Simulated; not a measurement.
# Y3AlLa, PBEsol: a self-consistent calculation at fixed positions

Program: an electronic-structure code (development build), plane waves with its own PAW datasets. The cell is a known structure type with other elements put in, at an estimated volume. It was generated, and needn't be a real material.

## Input

Lengths are in Å, energies in eV and positions fractional. Keys for the starting density, mixing and convergence are left out.

```yaml
crystal:
  lattice:
    - [4.673063, 0.0, 0.0]
    - [0.0, 4.673063, 0.0]
    - [0.0, 0.0, 4.673063]
  atoms:
    - { symbol: "Y", position: [0.5, 0.0, 0.0] }
    - { symbol: "Y", position: [0.0, 0.5, 0.0] }
    - { symbol: "Y", position: [0.0, 0.0, 0.5] }
    - { symbol: Al, position: [0.0, 0.0, 0.0] }
    - { symbol: La, position: [0.5, 0.5, 0.5] }
kpoints:
  mp_grid: { grid: [4, 4, 4], shift: [0.5, 0.5, 0.5] }
magnetization:
  spin_polarized: false
scf:
  occupations: { method: fermi_dirac, width: 0.0153 }
  lower_state_search: "off"
hamiltonian:
  pseudopotentials: { kind: paw }
  xc: pbesol
basis:
  ecutwfc: 420
```

## Result

- Free energy: -18063.2210 eV per cell, -3612.6442 eV per atom (its zero depends on the PAW datasets)
- Energy extrapolated to zero smearing: -18063.2169 eV per cell
- Valence electrons: 47
- k-points at the start of the run: 4
- Spin: not polarised

Electrons near each atom are the smooth valence density's integral over a sphere (radii in Å: Y 1.40, Al 1.40, La 1.40). The spheres may overlap, only waves up to 11 Å⁻¹ are summed, and the values aren't ionic charges.

| Atom | Electrons |
|---|---|
| Y 1 | 9.54 |
| Y 2 | 9.54 |
| Y 3 | 9.54 |
| Al 4 | 3.63 |
| La 5 | 8.46 |

Long-wave Fourier components of the smooth valence density, as its integral over the cell times exp(-iG·r), in electrons:

| h k l | d, Å | Re | Im |
|---|---|---|---|
| 0 0 1 | 4.673 | 2.59 | 0.00 |
| 0 1 0 | 4.673 | 2.59 | 0.00 |
| 1 0 0 | 4.673 | 2.59 | 0.00 |
| 0 1 1 | 3.304 | -0.38 | 0.00 |
| 0 1 -1 | 3.304 | -0.38 | 0.00 |
| 1 0 1 | 3.304 | -0.38 | 0.00 |
| 1 0 -1 | 3.304 | -0.38 | 0.00 |
| 1 1 0 | 3.304 | -0.38 | 0.00 |
| 1 -1 0 | 3.304 | -0.38 | 0.00 |
| 1 1 1 | 2.698 | -16.7 | 0.00 |
| 1 1 -1 | 2.698 | -16.7 | 0.00 |
| 1 -1 1 | 2.698 | -16.7 | 0.00 |
| 1 -1 -1 | 2.698 | -16.7 | 0.00 |
| 0 0 2 | 2.337 | 13.7 | 0.00 |

This state isn't known to be the ground state.
